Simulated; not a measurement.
# O8Re6As2, a composed functional: a self-consistent calculation at fixed positions

Program: an electronic-structure code (development build), plane waves with its own PAW datasets. The cell is a known structure type with other elements put in, at an estimated volume. It was generated, and needn't be a real material.

## Input

Lengths are in Å, energies in eV and positions fractional. Keys for the starting density, mixing and convergence are left out.

```yaml
crystal:
  lattice:
    - [5.8332975, 0.0, 0.0]
    - [0.0, 5.8332975, 0.0]
    - [0.0, 0.0, 5.8332975]
  atoms:
    - { symbol: O, position: [0.35, 0.35, 0.35] }
    - { symbol: O, position: [0.85, 0.15, 0.15] }
    - { symbol: O, position: [0.65, 0.65, 0.35] }
    - { symbol: O, position: [0.15, 0.85, 0.15] }
    - { symbol: O, position: [0.35, 0.65, 0.65] }
    - { symbol: O, position: [0.85, 0.85, 0.85] }
    - { symbol: O, position: [0.65, 0.35, 0.65] }
    - { symbol: O, position: [0.15, 0.15, 0.85] }
    - { symbol: Re, position: [0.5, 0.25, 0.0] }
    - { symbol: Re, position: [0.75, 0.0, 0.5] }
    - { symbol: Re, position: [0.5, 0.75, 0.0] }
    - { symbol: Re, position: [0.25, 0.0, 0.5] }
    - { symbol: Re, position: [0.0, 0.5, 0.25] }
    - { symbol: Re, position: [0.0, 0.5, 0.75] }
    - { symbol: As, position: [0.0, 0.0, 0.0] }
    - { symbol: As, position: [0.5, 0.5, 0.5] }
kpoints:
  mp_grid: { grid: [3, 3, 3], shift: [0.5, 0.5, 0.5] }
magnetization:
  spin_polarized: false
scf:
  occupations: { method: fermi_dirac }
  lower_state_search: "off"
hamiltonian:
  pseudopotentials: { kind: paw }
  xc: { exchange: { rpbe: 0.79, slater: 0.21 }, correlation: pbe }
basis:
  ecutwfc: 420
```

## Result

- Free energy: -78978.4775 eV per cell, -4936.1548 eV per atom (its zero depends on the PAW datasets)
- Energy extrapolated to zero smearing: -78978.2432 eV per cell
- Valence electrons: 168
- k-points at the start of the run: 4
- Spin: not polarised

Electrons near each atom are the smooth valence density's integral over a sphere (radii in Å: O 0.95, Re 1.40, As 1.40). The spheres may overlap, only waves up to 11 Å⁻¹ are summed, and the values aren't ionic charges.

| Atom | Electrons |
|---|---|
| O 1 | 6.04 |
| O 2 | 6.04 |
| O 3 | 6.04 |
| O 4 | 6.04 |
| O 5 | 6.04 |
| O 6 | 6.04 |
| O 7 | 6.04 |
| O 8 | 6.04 |
| Re 9 | 13.30 |
| Re 10 | 13.30 |
| Re 11 | 13.30 |
| Re 12 | 13.30 |
| Re 13 | 13.30 |
| Re 14 | 13.30 |
| As 15 | 20.07 |
| As 16 | 20.07 |

Long-wave Fourier components of the smooth valence density, as its integral over the cell times exp(-iG·r), in electrons:

| h k l | d, Å | Re | Im |
|---|---|---|---|
| 0 1 1 | 4.125 | 15.8 | 0.00 |
| 0 1 -1 | 4.125 | 15.8 | 0.00 |
| 1 0 1 | 4.125 | 15.8 | 0.00 |
| 1 0 -1 | 4.125 | 15.8 | 0.00 |
| 1 1 0 | 4.125 | 15.8 | 0.00 |
| 1 -1 0 | 4.125 | 15.8 | 0.00 |
| 0 0 2 | 2.917 | 25.4 | 0.00 |
| 0 2 0 | 2.917 | 25.4 | 0.00 |
| 2 0 0 | 2.917 | 25.4 | 0.00 |
| 0 1 2 | 2.609 | 27.6 | 0.00 |
| 0 1 -2 | 2.609 | 27.6 | 0.00 |
| 0 2 1 | 2.609 | -27.6 | 0.00 |
| 0 2 -1 | 2.609 | -27.6 | 0.00 |
| 1 0 2 | 2.609 | -27.6 | 0.00 |

This state isn't known to be the ground state.
